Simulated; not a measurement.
# Co2Yb2In4, PBE: a self-consistent calculation at fixed positions

Program: an electronic-structure code (development build), plane waves with its own PAW datasets. The cell is a known structure type with other elements put in, then strained and with its atoms displaced. It was generated, and needn't be a real material.

## Input

Lengths are in Å, energies in eV and positions fractional. Keys for the starting density, mixing and convergence are left out.

```yaml
crystal:
  lattice:
    - [4.261649, 0.049845, -0.043016]
    - [2.071045, -5.137054, -0.092036]
    - [0.07572, -0.103519, -7.733825]
  atoms:
    - { symbol: Co, position: [0.728962, 0.466827, 0.751337] }
    - { symbol: Co, position: [0.219898, 0.554297, 0.246075] }
    - { symbol: Yb, position: [0.065513, 0.888989, 0.75419] }
    - { symbol: Yb, position: [0.920061, 0.157158, 0.238237] }
    - { symbol: In, position: [0.348658, 0.317116, 0.956554] }
    - { symbol: In, position: [0.638156, 0.716165, 0.45953] }
    - { symbol: In, position: [0.62938, 0.709835, 0.0752] }
    - { symbol: In, position: [0.340307, 0.290249, 0.558062] }
kpoints:
  mp_grid: { grid: [5, 4, 3], shift: [0.5, 0.0, 0.0] }
magnetization:
  spin_polarized: false
scf:
  occupations: { method: cold, width: 0.029 }
  lower_state_search: "off"
hamiltonian:
  pseudopotentials: { kind: paw }
  xc: pbe
basis:
  ecutwfc: 420
```

## Result

- Free energy: -60234.9943 eV per cell, -7529.3743 eV per atom (its zero depends on the PAW datasets)
- Energy extrapolated to zero smearing: -60234.9937 eV per cell
- Valence electrons: 134
- k-points at the start of the run: 31
- Spin: not polarised

Electrons near each atom are the smooth valence density's integral over a sphere (radii in Å: Co 1.39, Yb 1.40, In 1.40). The spheres may overlap, only waves up to 11 Å⁻¹ are summed, and the values aren't ionic charges.

| Atom | Electrons |
|---|---|
| Co 1 | 16.61 |
| Co 2 | 16.67 |
| Yb 3 | 22.05 |
| Yb 4 | 22.06 |
| In 5 | 11.64 |
| In 6 | 11.57 |
| In 7 | 11.61 |
| In 8 | 11.54 |

Long-wave Fourier components of the smooth valence density, as its integral over the cell times exp(-iG·r), in electrons:

| h k l | d, Å | Re | Im |
|---|---|---|---|
| 0 0 1 | 7.731 | 2.21 | -0.89 |
| 0 1 0 | 5.160 | -14.1 | -1.34 |
| 0 1 1 | 4.347 | -9.41 | 2.04 |
| 0 1 -1 | 4.238 | 7.35 | -4.71 |
| 1 0 0 | 3.971 | 11.8 | 0.09 |
| 1 1 0 | 3.905 | 20.0 | -3.23 |
| 0 0 2 | 3.865 | -37.4 | -6.59 |
| 1 0 1 | 3.544 | -0.94 | -3.07 |
| 1 1 1 | 3.527 | 7.73 | 5.17 |
| 1 0 -1 | 3.520 | 3.50 | 2.01 |
| 1 1 -1 | 3.446 | 0.20 | -2.87 |
| 0 1 2 | 3.135 | -5.35 | 0.99 |
| 0 1 -2 | 3.054 | -2.60 | 0.68 |
| 1 1 2 | 2.788 | -49.7 | 3.95 |

This state isn't known to be the ground state.
